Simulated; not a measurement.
# O2, a composed functional: a self-consistent calculation at fixed positions

Program: an electronic-structure code (development build), plane waves with its own PAW datasets. The system is an isolated atom, molecule or cluster in a periodic box.

## Input

Lengths are in Å, energies in eV and positions fractional. Keys for the starting density, mixing and convergence are left out.

```yaml
crystal:
  lattice:
    - [12.665245, 0.0, 0.0]
    - [0.0, 11.032296, 0.0]
    - [0.0, 0.0, 10.584775]
  atoms:
    - { symbol: O, position: [0.403251, 0.766552, 0.328341] }
    - { symbol: O, position: [0.264571, 0.772255, 0.329302] }
kpoints:
  mp_grid: { grid: [1, 1, 1], shift: [0.0, 0.0, 0.0] }
magnetization:
  spin_polarized: false
scf:
  occupations: { method: fermi_dirac }
  lower_state_search: "off"
hamiltonian:
  pseudopotentials: { kind: paw }
  xc:
    exchange: { pbe: { weight: 1.0, kappa: 1.2, mu: 0.1001 } }
    correlation: lda
basis:
  ecutwfc: 420
```

## Result

- Free energy: -1121.9675 eV per cell, -560.9837 eV per atom (its zero depends on the PAW datasets)
- Energy extrapolated to zero smearing: -1121.8288 eV per cell
- Valence electrons: 12
- k-points at the start of the run: 1
- Spin: not polarised

Electrons near each atom are the smooth valence density's integral over a sphere (radii in Å: O 0.95). The spheres may overlap, only waves up to 11 Å⁻¹ are summed, and the values aren't ionic charges.

| Atom | Electrons |
|---|---|
| O 1 | 5.07 |
| O 2 | 5.07 |

Long-wave Fourier components of the smooth valence density, as its integral over the cell times exp(-iG·r), in electrons:

| h k l | d, Å | Re | Im |
|---|---|---|---|
| 1 0 0 | 12.665 | -5.37 | -9.21 |
| 0 1 0 | 11.032 | 1.42 | 11.6 |
| 0 0 1 | 10.585 | -5.52 | -10.2 |
| 1 1 0 | 8.319 | 8.31 | -6.31 |
| 1 -1 0 | 8.319 | -9.43 | 4.05 |
| 1 0 1 | 8.122 | -5.39 | 8.82 |
| 1 0 -1 | 8.122 | 10.3 | -0.33 |
| 0 1 1 | 7.638 | 9.20 | -6.53 |
| 0 1 -1 | 7.638 | -10.5 | -4.11 |
| 1 1 1 | 6.541 | -9.21 | -4.18 |
| 1 1 -1 | 6.541 | 1.55 | 9.97 |
| 1 -1 1 | 6.541 | 7.81 | 6.19 |
| 1 -1 -1 | 6.541 | 0.89 | -9.89 |
| 2 0 0 | 6.333 | -3.52 | 6.21 |

This state isn't known to be the ground state.
